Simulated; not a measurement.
# S8Cr5K, a composed functional: a self-consistent calculation at fixed positions

Program: an electronic-structure code (development build), plane waves with its own PAW datasets. The cell is a slab in vacuum. It was generated, and needn't be a real material.

## Input

Lengths are in Å, energies in eV and positions fractional. Keys for the starting density, mixing and convergence are left out.

```yaml
crystal:
  lattice:
    - [8.600774, 0.0, 0.0]
    - [0.056617, 3.384547, 0.0]
    - [0.0, 0.0, 24.41872897]
  atoms:
    - { symbol: S, position: [0.251609, 0.008961, 0.4177078], spin: 0.0 }
    - { symbol: S, position: [0.069091, 0.364872, 0.64190783], spin: 0.0 }
    - { symbol: S, position: [0.991324, 0.928247, 0.5187167], spin: 0.0 }
    - { symbol: S, position: [0.346731, 0.438706, 0.54713578], spin: 0.0 }
    - { symbol: Cr, position: [0.00638, 0.949378, 0.34809347], spin: 3.0 }
    - { symbol: Cr, position: [0.19471, 0.955024, 0.60420151], spin: -3.0 }
    - { symbol: Cr, position: [0.137202, 0.419177, 0.46666438], spin: 3.0 }
    - { symbol: Cr, position: [0.511261, 0.962601, 0.55671179], spin: -3.0 }
    - { symbol: Cr, position: [0.825725, 0.410556, 0.50262156], spin: 3.0 }
    - { symbol: S, position: [0.899269, 0.464818, 0.40904921], spin: 0.0 }
    - { symbol: S, position: [0.45399, 0.900011, 0.65190653], spin: 0.0 }
    - { symbol: S, position: [0.634625, 0.951602, 0.47387266], spin: 0.0 }
    - { symbol: S, position: [0.723186, 0.400054, 0.5870514], spin: 0.0 }
    - { symbol: K, position: [0.502488, 0.444035, 0.35130371], spin: 0.0 }
kpoints:
  mp_grid: { grid: [2, 5, 1], shift: [0.5, 0.0, 0.0] }
magnetization:
  spin_polarized: true
scf:
  occupations: { method: cold, width: 0.0343 }
hamiltonian:
  pseudopotentials: { kind: paw }
  xc: { exchange: { slater: 0.6, pbe: 0.4 }, correlation: vwn5 }
efield:
  axis: 3
  dipole_correction: true
basis:
  ecutwfc: 420
```

## Result

- Free energy: -25415.8934 eV per cell, -1815.4210 eV per atom (its zero depends on the PAW datasets)
- Energy extrapolated to zero smearing: -25415.8944 eV per cell
- Valence electrons: 127
- k-points at the start of the run: 5
- Spin: collinear
- Total spin moment of the cell: about 5.4 μB

Electrons near each atom are the smooth valence density's integral over a sphere (radii in Å: S 1.32, Cr 1.40, K 1.40). The spheres may overlap, only waves up to 11 Å⁻¹ are summed, and the values aren't ionic charges. The spin moments are the program's own, from other spheres that don't overlap.

| Atom | Electrons | Spin moment, μB |
|---|---|---|
| S 1 | 5.48 | -0.04 |
| S 2 | 5.44 | 0.12 |
| S 3 | 5.58 | 0.03 |
| S 4 | 5.58 | -0.04 |
| Cr 5 | 12.94 | 3.50 |
| Cr 6 | 13.64 | -1.76 |
| Cr 7 | 13.58 | 2.31 |
| Cr 8 | 13.75 | 1.92 |
| Cr 9 | 13.85 | -1.94 |
| S 10 | 5.41 | -0.09 |
| S 11 | 5.08 | -0.06 |
| S 12 | 5.38 | -0.01 |
| S 13 | 5.26 | 0.02 |
| K 14 | 7.81 | 0.01 |

Long-wave Fourier components of the smooth valence density, as its integral over the cell times exp(-iG·r), in electrons:

| h k l | d, Å | Re | Im |
|---|---|---|---|
| 0 0 1 | 24.419 | -105 | 0.11 |
| 0 0 2 | 12.209 | 53.3 | -4.50 |
| 1 0 0 | 8.600 | 12.9 | -10.9 |
| 0 0 3 | 8.140 | -6.97 | 12.0 |
| 1 0 1 | 8.111 | -4.43 | -3.95 |
| 1 0 -1 | 8.111 | -15.9 | 17.7 |
| 1 0 2 | 7.031 | -3.06 | 18.6 |
| 1 0 -2 | 7.031 | 11.2 | -13.4 |
| 0 0 4 | 6.105 | -10.8 | -16.4 |
| 1 0 3 | 5.912 | 3.43 | -27.0 |
| 1 0 -3 | 5.912 | -2.57 | 3.13 |
| 1 0 4 | 4.978 | 4.45 | 28.7 |
| 1 0 -4 | 4.978 | -3.91 | 4.43 |
| 0 0 5 | 4.884 | 2.14 | 12.3 |

This state isn't known to be the ground state.
